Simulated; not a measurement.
# Bi3Cd, PBE: a self-consistent calculation at fixed positions

Program: an electronic-structure code (development build), plane waves with its own PAW datasets. The cell is a known structure type with other elements put in, at an estimated volume. It was generated, and needn't be a real material.

## Input

Lengths are in Å, energies in eV and positions fractional. Keys for the starting density, mixing and convergence are left out.

```yaml
crystal:
  lattice:
    - [4.916475, 0.0, 0.0]
    - [0.0, 4.916475, 0.0]
    - [0.0, 0.0, 4.916475]
  atoms:
    - { symbol: Bi, position: [0.0, 0.5, 0.5] }
    - { symbol: Bi, position: [0.5, 0.0, 0.5] }
    - { symbol: Bi, position: [0.5, 0.5, 0.0] }
    - { symbol: Cd, position: [0.0, 0.0, 0.0] }
kpoints:
  mp_grid: { grid: [4, 4, 4], shift: [0.5, 0.5, 0.5] }
magnetization:
  spin_polarized: false
scf:
  occupations: { method: methfessel_paxton, width: 0.0113 }
  lower_state_search: "off"
hamiltonian:
  pseudopotentials: { kind: paw }
  xc: pbe
basis:
  ecutwfc: 420
```

## Result

- Free energy: -45443.6832 eV per cell, -11360.9208 eV per atom (its zero depends on the PAW datasets)
- Energy extrapolated to zero smearing: -45443.6832 eV per cell
- Valence electrons: 65
- k-points at the start of the run: 4
- Spin: not polarised

Electrons near each atom are the smooth valence density's integral over a sphere (radii in Å: Bi 1.40, Cd 1.40). The spheres may overlap, only waves up to 11 Å⁻¹ are summed, and the values aren't ionic charges.

| Atom | Electrons |
|---|---|
| Bi 1 | 12.74 |
| Bi 2 | 12.74 |
| Bi 3 | 12.74 |
| Cd 4 | 18.61 |

Long-wave Fourier components of the smooth valence density, as its integral over the cell times exp(-iG·r), in electrons:

| h k l | d, Å | Re | Im |
|---|---|---|---|
| 0 0 1 | 4.917 | 5.48 | 0.00 |
| 0 1 0 | 4.917 | 5.48 | 0.00 |
| 1 0 0 | 4.917 | 5.48 | 0.00 |
| 0 1 1 | 3.477 | 5.62 | 0.00 |
| 0 1 -1 | 3.477 | 5.62 | 0.00 |
| 1 0 1 | 3.477 | 5.62 | 0.00 |
| 1 0 -1 | 3.477 | 5.62 | 0.00 |
| 1 1 0 | 3.477 | 5.62 | 0.00 |
| 1 -1 0 | 3.477 | 5.62 | 0.00 |
| 1 1 1 | 2.838 | 35.1 | 0.00 |
| 1 1 -1 | 2.838 | 35.1 | 0.00 |
| 1 -1 1 | 2.838 | 35.1 | 0.00 |
| 1 -1 -1 | 2.838 | 35.1 | 0.00 |
| 0 0 2 | 2.458 | 29.9 | 0.00 |

This state isn't known to be the ground state.
